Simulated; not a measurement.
# V4Nd2, PBE +U: a self-consistent calculation at fixed positions

Program: an electronic-structure code (development build), plane waves with its own PAW datasets. The cell is a known structure type with other elements put in, at an estimated volume. It was generated, and needn't be a real material.

## Input

Lengths are in Å, energies in eV and positions fractional. Keys for the starting density, mixing and convergence are left out.

```yaml
crystal:
  lattice:
    - [-2.22211152, 3.56435964, 3.76040351]
    - [4.44422304, 0.0, 0.0]
    - [2.22211152, 3.56435964, -3.76040351]
  atoms:
    - { symbol: V, position: [0.2165, 0.1659, 0.8847], spin: 2.0 }
    - { symbol: V, position: [0.6153, 0.1659, 0.2835], spin: -2.0 }
    - { symbol: V, position: [0.7835, 0.8341, 0.1153], spin: 2.0 }
    - { symbol: V, position: [0.3847, 0.8341, 0.7165], spin: -2.0 }
    - { symbol: Nd, position: [0.7883, 0.5383, 0.7117], spin: 3.0 }
    - { symbol: Nd, position: [0.2117, 0.4617, 0.2883], spin: -3.0 }
kpoints:
  mp_grid: { grid: [4, 5, 4], shift: [0.5, 0.5, 0.5] }
magnetization:
  spin_polarized: true
scf:
  occupations: { method: fermi_dirac }
hamiltonian:
  pseudopotentials: { kind: paw }
  xc: pbe
  hubbard: { projectors: atomic, sites: [{ species: Nd, l: f, u_eff: 7.24 }] }
basis:
  ecutwfc: 420
```

## Result

- Free energy: -26306.4175 eV per cell, -4384.4029 eV per atom (its zero depends on the PAW datasets)
- Energy extrapolated to zero smearing: -26306.2610 eV per cell
- Valence electrons: 80
- k-points at the start of the run: 40
- Spin: collinear
- Total spin moment of the cell: about 0.0 μB

Electrons near each atom are the smooth valence density's integral over a sphere (radii in Å: V 1.40, Nd 1.40). The spheres may overlap, only waves up to 11 Å⁻¹ are summed, and the values aren't ionic charges. The spin moments are the program's own, from other spheres that don't overlap.

| Atom | Electrons | Spin moment, μB |
|---|---|---|
| V 1 | 12.23 | 0.99 |
| V 2 | 12.23 | 1.00 |
| V 3 | 12.23 | -0.99 |
| V 4 | 12.23 | -0.99 |
| Nd 5 | 11.64 | 3.04 |
| Nd 6 | 11.64 | -3.04 |

Long-wave Fourier components of the smooth valence density, as its integral over the cell times exp(-iG·r), in electrons:

| h k l | d, Å | Re | Im |
|---|---|---|---|
| 0 0 1 | 5.174 | 6.89 | 0.00 |
| 1 0 0 | 5.174 | -6.89 | 0.00 |
| 1 -1 -1 | 3.826 | 3.14 | 0.00 |
| 0 1 0 | 3.826 | 3.14 | 0.00 |
| 1 0 -1 | 3.760 | -4.15 | 0.00 |
| 1 0 1 | 3.564 | 14.3 | 0.00 |
| 0 1 -1 | 2.663 | 13.3 | 0.00 |
| 1 1 0 | 2.663 | -13.3 | 0.00 |
| 1 -1 -2 | 2.663 | 13.3 | 0.00 |
| 2 -1 -1 | 2.663 | -13.3 | 0.00 |
| 0 1 2 | 2.608 | 22.4 | 0.00 |
| 1 1 1 | 2.608 | 22.4 | 0.00 |
| 1 -1 1 | 2.608 | 22.4 | 0.00 |
| 2 -1 0 | 2.608 | 22.4 | 0.00 |

This state isn't known to be the ground state. An open f shell has many self-consistent states, and a run often ends in a higher one.
